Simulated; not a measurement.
# AgCd2Au, r2SCAN: a self-consistent calculation at fixed positions

Program: an electronic-structure code (development build), plane waves with its own PAW datasets. The cell is disordered. It was generated, and needn't be a real material.

## Input

Lengths are in Å, energies in eV and positions fractional. Keys for the starting density, mixing and convergence are left out.

```yaml
crystal:
  lattice:
    - [3.599831, 0.026733, 0.562803]
    - [0.299343, 4.658967, 1.001023]
    - [0.054153, 0.819463, 4.913559]
  atoms:
    - { symbol: Ag, position: [0.660683, 0.755239, 0.310022] }
    - { symbol: Cd, position: [0.102928, 0.200601, 0.294719] }
    - { symbol: Cd, position: [0.38411, 0.87453, 0.805887] }
    - { symbol: Au, position: [0.0858, 0.431915, 0.716934] }
kpoints:
  mp_grid: { grid: [5, 4, 4], shift: [0.5, 0.5, 0.5] }
magnetization:
  spin_polarized: false
scf:
  occupations: { method: gaussian, width: 0.0269 }
  lower_state_search: "off"
hamiltonian:
  pseudopotentials: { kind: paw }
  xc: r2scan
basis:
  ecutwfc: 500
```

## Result

- Free energy: -37303.4643 eV per cell, -9325.8661 eV per atom (its zero depends on the PAW datasets)
- Energy extrapolated to zero smearing: -37303.4639 eV per cell
- Valence electrons: 78
- k-points at the start of the run: 40
- Spin: not polarised

Electrons near each atom are the smooth valence density's integral over a sphere (radii in Å: Ag 1.40, Cd 1.40, Au 1.40). The spheres may overlap, only waves up to 11 Å⁻¹ are summed, and the values aren't ionic charges.

| Atom | Electrons |
|---|---|
| Ag 1 | 18.19 |
| Cd 2 | 18.86 |
| Cd 3 | 18.87 |
| Au 4 | 18.00 |

Long-wave Fourier components of the smooth valence density, as its integral over the cell times exp(-iG·r), in electrons:

| h k l | d, Å | Re | Im |
|---|---|---|---|
| 0 0 1 | 4.588 | -7.84 | 0.00 |
| 0 1 0 | 4.435 | 3.34 | 5.28 |
| 0 1 1 | 3.979 | -0.16 | -3.73 |
| 1 0 0 | 3.591 | 4.79 | -13.9 |
| 1 0 1 | 3.037 | 10.5 | -7.17 |
| 1 1 1 | 2.906 | 0.61 | 3.31 |
| 1 1 0 | 2.854 | -26.7 | -30.1 |
| 0 1 -1 | 2.737 | 8.43 | 8.28 |
| 1 -1 0 | 2.732 | 1.36 | 23.4 |
| 1 0 -1 | 2.656 | -20.3 | 0.45 |
| 1 -1 -1 | 2.477 | -12.4 | 28.0 |
| 0 1 2 | 2.422 | -9.71 | 9.55 |
| 0 2 1 | 2.354 | -17.5 | 27.7 |
| 0 0 2 | 2.294 | -32.5 | 16.0 |

This state isn't known to be the ground state.
